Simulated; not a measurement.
# Ce2H4Mg, r2SCAN +U: a self-consistent calculation at fixed positions

Program: an electronic-structure code (development build), plane waves with its own PAW datasets. The cell is a known structure type with other elements put in, at an estimated volume. It was generated, and needn't be a real material.

## Input

Lengths are in Å, energies in eV and positions fractional. Keys for the starting density, mixing and convergence are left out.

```yaml
crystal:
  lattice:
    - [0.0, 3.9406293, 0.0]
    - [3.9406293, 0.0, 0.0]
    - [1.97031465, 1.97031465, -6.72652232]
  atoms:
    - { symbol: Ce, position: [0.358, 0.358, 0.284], spin: 1.0 }
    - { symbol: Ce, position: [0.642, 0.642, 0.716], spin: 1.0 }
    - { symbol: H, position: [0.5, 0.0, 0.0], spin: 0.0 }
    - { symbol: H, position: [0.0, 0.5, 0.0], spin: 0.0 }
    - { symbol: Mg, position: [0.0, 0.0, 0.0], spin: 0.0 }
    - { symbol: H, position: [0.137, 0.137, 0.726], spin: 0.0 }
    - { symbol: H, position: [0.863, 0.863, 0.274], spin: 0.0 }
kpoints:
  mp_grid: { grid: [5, 5, 3], shift: [0.0, 0.0, 0.5] }
magnetization:
  spin_polarized: true
scf:
  occupations: { method: gaussian, width: 0.0111 }
hamiltonian:
  pseudopotentials: { kind: paw }
  xc: r2scan
  hubbard:
    projectors: all-electron-ortho-atomic
    sites: [{ species: Ce, l: f, u_eff: 6.35 }]
basis:
  ecutwfc: 500
```

## Result

- Free energy: -15170.2396 eV per cell, -2167.1771 eV per atom (its zero depends on the PAW datasets)
- Energy extrapolated to zero smearing: -15170.2395 eV per cell
- Valence electrons: 38
- k-points at the start of the run: 24
- Spin: collinear
- Total spin moment of the cell: about 2.8 μB

Electrons near each atom are the smooth valence density's integral over a sphere (radii in Å: Ce 1.40, H 0.66, Mg 1.40). The spheres may overlap, only waves up to 11 Å⁻¹ are summed, and the values aren't ionic charges. The spin moments are the program's own, from other spheres that don't overlap.

| Atom | Electrons | Spin moment, μB |
|---|---|---|
| Ce 1 | 9.28 | 1.10 |
| Ce 2 | 9.28 | 1.10 |
| H 3 | 0.67 | -0.01 |
| H 4 | 0.67 | -0.01 |
| Mg 5 | 9.27 | 0.00 |
| H 6 | 0.64 | -0.01 |
| H 7 | 0.64 | -0.01 |

Long-wave Fourier components of the smooth valence density, as its integral over the cell times exp(-iG·r), in electrons:

| h k l | d, Å | Re | Im |
|---|---|---|---|
| 0 0 1 | 6.726 | 6.50 | 0.00 |
| 0 1 0 | 3.782 | 0.93 | 0.00 |
| 0 1 1 | 3.782 | 0.93 | 0.00 |
| 1 0 0 | 3.782 | 0.93 | 0.00 |
| 1 0 1 | 3.782 | 0.93 | 0.00 |
| 0 0 2 | 3.363 | -2.26 | 0.00 |
| 0 1 2 | 2.960 | 13.7 | 0.00 |
| 0 1 -1 | 2.960 | 13.7 | 0.00 |
| 1 0 2 | 2.960 | 13.7 | 0.00 |
| 1 0 -1 | 2.960 | 13.7 | 0.00 |
| 1 1 1 | 2.786 | 14.7 | 0.00 |
| 1 -1 0 | 2.786 | 14.7 | 0.00 |
| 1 1 0 | 2.574 | 3.88 | 0.00 |
| 1 1 2 | 2.574 | 3.88 | 0.00 |

This state isn't known to be the ground state. An open f shell has many self-consistent states, and a run often ends in a higher one.
